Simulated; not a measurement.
# Lu2Sb4Cu2, PBE: a self-consistent calculation at fixed positions

Program: an electronic-structure code (development build), plane waves with its own PAW datasets. The cell is a known structure type with other elements put in, at an estimated volume. It was generated, and needn't be a real material.

## Input

Lengths are in Å, energies in eV and positions fractional. Keys for the starting density, mixing and convergence are left out.

```yaml
crystal:
  lattice:
    - [4.03082048, 0.0, 0.0]
    - [0.0, 4.03082048, 0.0]
    - [0.0, 0.0, 10.22253695]
  atoms:
    - { symbol: Lu, position: [0.25, 0.25, 0.23673] }
    - { symbol: Lu, position: [0.75, 0.75, 0.76327] }
    - { symbol: Sb, position: [0.75, 0.25, 0.0] }
    - { symbol: Sb, position: [0.25, 0.75, 0.0] }
    - { symbol: Sb, position: [0.75, 0.75, 0.33681] }
    - { symbol: Sb, position: [0.25, 0.25, 0.66319] }
    - { symbol: Cu, position: [0.75, 0.25, 0.5] }
    - { symbol: Cu, position: [0.25, 0.75, 0.5] }
kpoints:
  mp_grid: { grid: [5, 5, 2], shift: [0.0, 0.0, 0.5] }
magnetization:
  spin_polarized: false
scf:
  occupations: { method: fermi_dirac }
  lower_state_search: "off"
hamiltonian:
  pseudopotentials: { kind: paw }
  xc: pbe
basis:
  ecutwfc: 420
```

## Result

- Free energy: -68656.5205 eV per cell, -8582.0651 eV per atom (its zero depends on the PAW datasets)
- Energy extrapolated to zero smearing: -68656.4863 eV per cell
- Valence electrons: 148
- k-points at the start of the run: 6
- Spin: not polarised

Electrons near each atom are the smooth valence density's integral over a sphere (radii in Å: Lu 1.40, Sb 1.40, Cu 1.40). The spheres may overlap, only waves up to 11 Å⁻¹ are summed, and the values aren't ionic charges.

| Atom | Electrons |
|---|---|
| Lu 1 | 22.91 |
| Lu 2 | 22.91 |
| Sb 3 | 13.32 |
| Sb 4 | 13.32 |
| Sb 5 | 13.43 |
| Sb 6 | 13.43 |
| Cu 7 | 18.57 |
| Cu 8 | 18.57 |

Long-wave Fourier components of the smooth valence density, as its integral over the cell times exp(-iG·r), in electrons:

| h k l | d, Å | Re | Im |
|---|---|---|---|
| 0 0 1 | 10.223 | -19.4 | 0.00 |
| 0 0 2 | 5.111 | 5.06 | 0.00 |
| 0 1 1 | 3.750 | -20.3 | 0.00 |
| 0 1 -1 | 3.750 | 20.3 | 0.00 |
| 1 0 1 | 3.750 | -20.3 | 0.00 |
| 1 0 -1 | 3.750 | 20.3 | 0.00 |
| 0 0 3 | 3.408 | -0.75 | 0.00 |
| 0 1 2 | 3.165 | -22.4 | 0.00 |
| 0 1 -2 | 3.165 | 22.4 | 0.00 |
| 1 0 2 | 3.165 | -22.4 | 0.00 |
| 1 0 -2 | 3.165 | 22.4 | 0.00 |
| 1 1 0 | 2.850 | -4.74 | 0.00 |
| 1 -1 0 | 2.850 | 4.74 | 0.00 |
| 1 1 1 | 2.745 | -5.60 | 0.00 |

This state isn't known to be the ground state.
